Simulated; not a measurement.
# Sr2MoFeO6, r2SCAN: a self-consistent calculation at fixed positions

Program: an electronic-structure code (development build), plane waves with its own PAW datasets. The cell matches entry 1526639 of the Crystallography Open Database, at 0.985 times its volume per atom.

## Input

Lengths are in Å, energies in eV and positions fractional. Keys for the starting density, mixing and convergence are left out.

```yaml
crystal:
  lattice:
    - [0.0, 5.543951, 0.0]
    - [5.543951, 0.0, 0.0]
    - [2.771976, 2.771976, -3.933312]
  atoms:
    - { symbol: Sr, position: [0.75, 0.25, 0.5] }
    - { symbol: Sr, position: [0.25, 0.75, 0.5] }
    - { symbol: Mo, position: [0.5, 0.5, 0.0] }
    - { symbol: Fe, position: [0.0, 0.0, 0.0] }
    - { symbol: O, position: [0.235, 0.235, 0.53] }
    - { symbol: O, position: [0.765, 0.765, 0.47] }
    - { symbol: O, position: [0.248, 0.248, 0.0] }
    - { symbol: O, position: [0.248, 0.752, 0.0] }
    - { symbol: O, position: [0.752, 0.752, 0.0] }
    - { symbol: O, position: [0.752, 0.248, 0.0] }
kpoints:
  mp_grid: { grid: [4, 4, 5], shift: [0.5, 0.5, 0.0] }
magnetization:
  spin_polarized: false
scf:
  occupations: { method: fermi_dirac }
  lower_state_search: "off"
hamiltonian:
  pseudopotentials: { kind: paw }
  xc: r2scan
basis:
  ecutwfc: 500
```

## Result

- Free energy: -19984.0465 eV per cell, -1998.4046 eV per atom (its zero depends on the PAW datasets)
- Energy extrapolated to zero smearing: -19984.0207 eV per cell
- Valence electrons: 86
- k-points at the start of the run: 26
- Spin: not polarised

Electrons near each atom are the smooth valence density's integral over a sphere (radii in Å: Sr 1.40, Mo 1.40, Fe 1.40, O 0.95). The spheres may overlap, only waves up to 11 Å⁻¹ are summed, and the values aren't ionic charges.

| Atom | Electrons |
|---|---|
| Sr 1 | 8.02 |
| Sr 2 | 8.02 |
| Mo 3 | 13.09 |
| Fe 4 | 16.96 |
| O 5 | 5.74 |
| O 6 | 5.74 |
| O 7 | 5.74 |
| O 8 | 5.74 |
| O 9 | 5.74 |
| O 10 | 5.74 |

Long-wave Fourier components of the smooth valence density, as its integral over the cell times exp(-iG·r), in electrons:

| h k l | d, Å | Re | Im |
|---|---|---|---|
| 0 1 1 | 4.532 | 4.49 | 0.00 |
| 1 0 1 | 4.532 | 4.49 | 0.00 |
| 0 1 0 | 4.532 | 4.49 | 0.00 |
| 1 0 0 | 4.532 | 4.49 | 0.00 |
| 0 0 1 | 3.933 | 20.5 | 0.00 |
| 1 1 1 | 3.920 | 20.4 | 0.00 |
| 1 -1 0 | 3.920 | 20.4 | 0.00 |
| 1 1 2 | 2.777 | 17.6 | 0.00 |
| 1 -1 1 | 2.777 | 17.6 | 0.00 |
| 1 -1 -1 | 2.777 | 17.6 | 0.00 |
| 1 1 0 | 2.777 | 17.6 | 0.00 |
| 0 2 1 | 2.772 | 17.5 | 0.00 |
| 2 0 1 | 2.772 | 17.5 | 0.00 |
| 0 1 2 | 2.370 | 2.16 | 0.00 |

This state isn't known to be the ground state.
